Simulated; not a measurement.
# C3OH6, LDA: a self-consistent calculation at fixed positions

Program: an electronic-structure code (development build), plane waves with its own PAW datasets. The system is an isolated atom, molecule or cluster in a periodic box.

## Input

Lengths are in Å, energies in eV and positions fractional. Keys for the starting density, mixing and convergence are left out.

```yaml
crystal:
  lattice:
    - [10.365533, 0.0, 0.0]
    - [0.0, 12.668272, 0.0]
    - [0.0, 0.0, 12.673001]
  atoms:
    - { symbol: C, position: [0.50763165, 0.496146254, 0.504072387] }
    - { symbol: C, position: [0.556899891, 0.426863707, 0.431443695] }
    - { symbol: O, position: [0.474689099, 0.451650326, 0.596799847] }
    - { symbol: C, position: [0.502367692, 0.609676959, 0.479048349] }
    - { symbol: H, position: [0.578973551, 0.46353356, 0.344366998] }
    - { symbol: H, position: [0.565247923, 0.344495555, 0.436525086] }
    - { symbol: H, position: [0.511889466, 0.491262216, 0.655633002] }
    - { symbol: H, position: [0.577529045, 0.655504445, 0.496950564] }
    - { symbol: H, position: [0.421026449, 0.640293026, 0.53569134] }
    - { symbol: H, position: [0.48026122, 0.622571415, 0.399900311] }
kpoints:
  mp_grid: { grid: [1, 1, 1], shift: [0.0, 0.0, 0.0] }
magnetization:
  spin_polarized: false
scf:
  occupations: { method: fermi_dirac }
  lower_state_search: "off"
hamiltonian:
  pseudopotentials: { kind: paw }
  xc: lda
basis:
  ecutwfc: 420
```

## Result

- Free energy: -1375.9803 eV per cell, -137.5980 eV per atom (its zero depends on the PAW datasets)
- Energy extrapolated to zero smearing: -1375.9803 eV per cell
- Valence electrons: 24
- k-points at the start of the run: 1
- Spin: not polarised

Electrons near each atom are the smooth valence density's integral over a sphere (radii in Å: C 1.06, O 0.95, H 0.66). The spheres may overlap, only waves up to 11 Å⁻¹ are summed, and the values aren't ionic charges.

| Atom | Electrons |
|---|---|
| C 1 | 4.95 |
| C 2 | 4.44 |
| O 3 | 6.00 |
| C 4 | 4.77 |
| H 5 | 0.72 |
| H 6 | 0.90 |
| H 7 | 1.01 |
| H 8 | 0.98 |
| H 9 | 0.77 |
| H 10 | 0.92 |

Long-wave Fourier components of the smooth valence density, as its integral over the cell times exp(-iG·r), in electrons:

| h k l | d, Å | Re | Im |
|---|---|---|---|
| 0 0 1 | 12.673 | -20.9 | 0.52 |
| 0 1 0 | 12.668 | -20.3 | -0.13 |
| 1 0 0 | 10.366 | -22.2 | 1.36 |
| 0 1 1 | 8.960 | 18.0 | -1.29 |
| 0 1 -1 | 8.960 | 17.0 | 0.52 |
| 1 0 1 | 8.024 | 20.9 | -1.88 |
| 1 0 -1 | 8.024 | 17.7 | -0.47 |
| 1 1 0 | 8.022 | 19.6 | -0.99 |
| 1 -1 0 | 8.022 | 18.1 | -1.13 |
| 1 1 1 | 6.778 | -18.8 | 1.80 |
| 1 1 -1 | 6.778 | -15.0 | 0.79 |
| 1 -1 1 | 6.778 | -16.5 | 2.10 |
| 1 -1 -1 | 6.778 | -14.8 | -1.09 |
| 0 0 2 | 6.337 | 13.3 | -0.62 |

This state isn't known to be the ground state.
